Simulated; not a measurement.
# CuCl2Ca2O2, r2SCAN +U with spin-orbit coupling: a self-consistent calculation at fixed positions

Program: an electronic-structure code (development build), plane waves with its own PAW datasets. The cell matches entry 1550295 of the Crystallography Open Database, at 0.996 times its volume per atom.

## Input

Lengths are in Å, energies in eV and positions fractional. Keys for the starting density, mixing and convergence are left out.

```yaml
crystal:
  lattice:
    - [0.0, 3.863184, 0.0]
    - [3.863184, 0.0, 0.0]
    - [1.931592, 1.931592, -7.506691]
  atoms:
    - { symbol: Cu, position: [0.5, 0.5, 0.0], spin: 1, spin_axis: [0.0, 1.0, 0.0] }
    - { symbol: Cl, position: [0.31738, 0.31738, 0.36524] }
    - { symbol: Cl, position: [0.68262, 0.68262, 0.63476] }
    - { symbol: Ca, position: [0.10434, 0.10434, 0.79132] }
    - { symbol: Ca, position: [0.89566, 0.89566, 0.20868] }
    - { symbol: O, position: [0.5, 0.0, 0.0] }
    - { symbol: O, position: [0.0, 0.5, 0.0] }
kpoints:
  mp_grid: { grid: [5, 5, 3], shift: [0.0, 0.0, 0.0] }
magnetization:
  noncollinear: true
  spin_orbit: true
scf:
  occupations: { method: fermi_dirac }
hamiltonian:
  pseudopotentials: { kind: paw_fr }
  xc: r2scan
  hubbard:
    projectors: all-electron-ortho-atomic
    sites: [{ species: Cu, l: d, u_eff: 6.15 }]
basis:
  ecutwfc: 500
```

## Result

- Free energy: -13585.1433 eV per cell, -1940.7348 eV per atom (its zero depends on the PAW datasets)
- Energy extrapolated to zero smearing: -13585.1406 eV per cell
- Valence electrons: 65
- k-points at the start of the run: 38
- Spin: spinor wavefunctions
- Total spin moment of the cell: about (0.0, 1.0, 0.0) μB

Electrons near each atom are the smooth valence density's integral over a sphere (radii in Å: Cu 1.40, Cl 1.28, Ca 1.40, O 0.95). The spheres may overlap, only waves up to 11 Å⁻¹ are summed, and the values aren't ionic charges. The spin moments are the program's own, under a smooth weight round each atom that overlaps its neighbours', so an atom can show some of a neighbour's spin and they needn't add up to the total.

| Atom | Electrons | Spin moment (x, y, z), μB |
|---|---|---|
| Cu 1 | 19.20 | 0.00, 0.77, 0.00 |
| Cl 2 | 6.28 | 0.00, 0.00, 0.00 |
| Cl 3 | 6.28 | 0.00, 0.00, 0.00 |
| Ca 4 | 8.44 | 0.00, 0.00, 0.00 |
| Ca 5 | 8.44 | 0.00, 0.00, 0.00 |
| O 6 | 5.76 | 0.00, 0.19, 0.00 |
| O 7 | 5.76 | 0.00, 0.19, 0.00 |

Eigenvalues of the Hubbard occupation matrices (spin and orbital together):

- Cu 1 3d: 0.30 0.98 0.99 0.99 1.00 1.00 1.00 1.00 1.00 1.00

Long-wave Fourier components of the smooth valence density, as its integral over the cell times exp(-iG·r), in electrons:

| h k l | d, Å | Re | Im |
|---|---|---|---|
| 0 0 1 | 7.507 | 25.8 | 0.00 |
| 0 0 2 | 3.753 | 13.4 | 0.00 |
| 0 1 0 | 3.741 | -9.00 | 0.00 |
| 0 1 1 | 3.741 | -9.00 | 0.00 |
| 1 0 0 | 3.741 | -9.00 | 0.00 |
| 1 0 1 | 3.741 | -9.00 | 0.00 |
| 0 1 2 | 3.058 | -11.9 | 0.00 |
| 0 1 -1 | 3.058 | -11.9 | 0.00 |
| 1 0 2 | 3.058 | -11.9 | 0.00 |
| 1 0 -1 | 3.058 | -11.9 | 0.00 |
| 1 1 1 | 2.732 | 21.7 | 0.00 |
| 1 -1 0 | 2.732 | 21.7 | 0.00 |
| 1 1 0 | 2.567 | 4.19 | 0.00 |
| 1 1 2 | 2.567 | 4.19 | 0.00 |

This state isn't known to be the ground state.
